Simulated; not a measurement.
# Pb4Au4Cd2, r2SCAN: a self-consistent calculation at fixed positions

Program: an electronic-structure code (development build), plane waves with its own PAW datasets. The cell is a known structure type with other elements put in, then strained and with its atoms displaced. It was generated, and needn't be a real material.

## Input

Lengths are in Å, energies in eV and positions fractional. Keys for the starting density, mixing and convergence are left out.

```yaml
crystal:
  lattice:
    - [4.80104, -0.005337, -0.030969]
    - [-0.005337, 4.867795, -0.11961]
    - [-0.075008, -0.289696, 11.500823]
  atoms:
    - { symbol: Pb, position: [0.982883, 0.518726, 0.823536] }
    - { symbol: Pb, position: [0.551863, 0.945166, 0.124897] }
    - { symbol: Au, position: [0.022111, 0.058255, 0.994831] }
    - { symbol: Au, position: [0.474431, 0.466432, 0.014767] }
    - { symbol: Au, position: [0.056166, 0.49332, 0.617016] }
    - { symbol: Au, position: [0.492455, 0.016537, 0.386337] }
    - { symbol: Cd, position: [0.090613, 0.502142, 0.280451] }
    - { symbol: Cd, position: [0.510334, 0.031176, 0.734832] }
    - { symbol: Pb, position: [0.030246, 0.991809, 0.510971] }
    - { symbol: Pb, position: [0.46763, 0.595896, 0.519546] }
kpoints:
  mp_grid: { grid: [4, 4, 2], shift: [0.0, 0.0, 0.5] }
magnetization:
  spin_polarized: false
scf:
  occupations: { method: fermi_dirac }
  lower_state_search: "off"
hamiltonian:
  pseudopotentials: { kind: paw }
  xc: r2scan
basis:
  ecutwfc: 500
```

## Result

- Free energy: -116869.4282 eV per cell, -11686.9428 eV per atom (its zero depends on the PAW datasets)
- Energy extrapolated to zero smearing: -116869.3612 eV per cell
- Valence electrons: 172
- k-points at the start of the run: 16
- Spin: not polarised

Electrons near each atom are the smooth valence density's integral over a sphere (radii in Å: Pb 1.40, Au 1.40, Cd 1.40). The spheres may overlap, only waves up to 11 Å⁻¹ are summed, and the values aren't ionic charges.

| Atom | Electrons |
|---|---|
| Pb 1 | 12.09 |
| Pb 2 | 12.04 |
| Au 3 | 17.77 |
| Au 4 | 17.81 |
| Au 5 | 18.35 |
| Au 6 | 17.95 |
| Cd 7 | 18.57 |
| Cd 8 | 18.60 |
| Pb 9 | 12.21 |
| Pb 10 | 12.37 |

Long-wave Fourier components of the smooth valence density, as its integral over the cell times exp(-iG·r), in electrons:

| h k l | d, Å | Re | Im |
|---|---|---|---|
| 0 0 1 | 11.489 | -7.48 | 4.47 |
| 0 0 2 | 5.745 | 18.6 | -5.49 |
| 0 1 0 | 4.863 | 0.25 | -2.75 |
| 1 0 0 | 4.801 | -2.99 | -18.3 |
| 0 1 -1 | 4.561 | -2.06 | -7.73 |
| 1 0 -1 | 4.450 | 2.74 | 1.49 |
| 1 0 1 | 4.409 | -7.55 | 14.9 |
| 0 1 1 | 4.401 | 4.51 | -11.9 |
| 0 0 3 | 3.830 | 22.9 | -7.85 |
| 0 1 -2 | 3.806 | 3.30 | -7.52 |
| 1 0 -2 | 3.708 | -2.87 | -3.25 |
| 1 0 2 | 3.660 | -2.23 | -0.74 |
| 0 1 2 | 3.624 | 9.97 | 6.45 |
| 1 -1 0 | 3.421 | -26.7 | 18.6 |

This state isn't known to be the ground state.
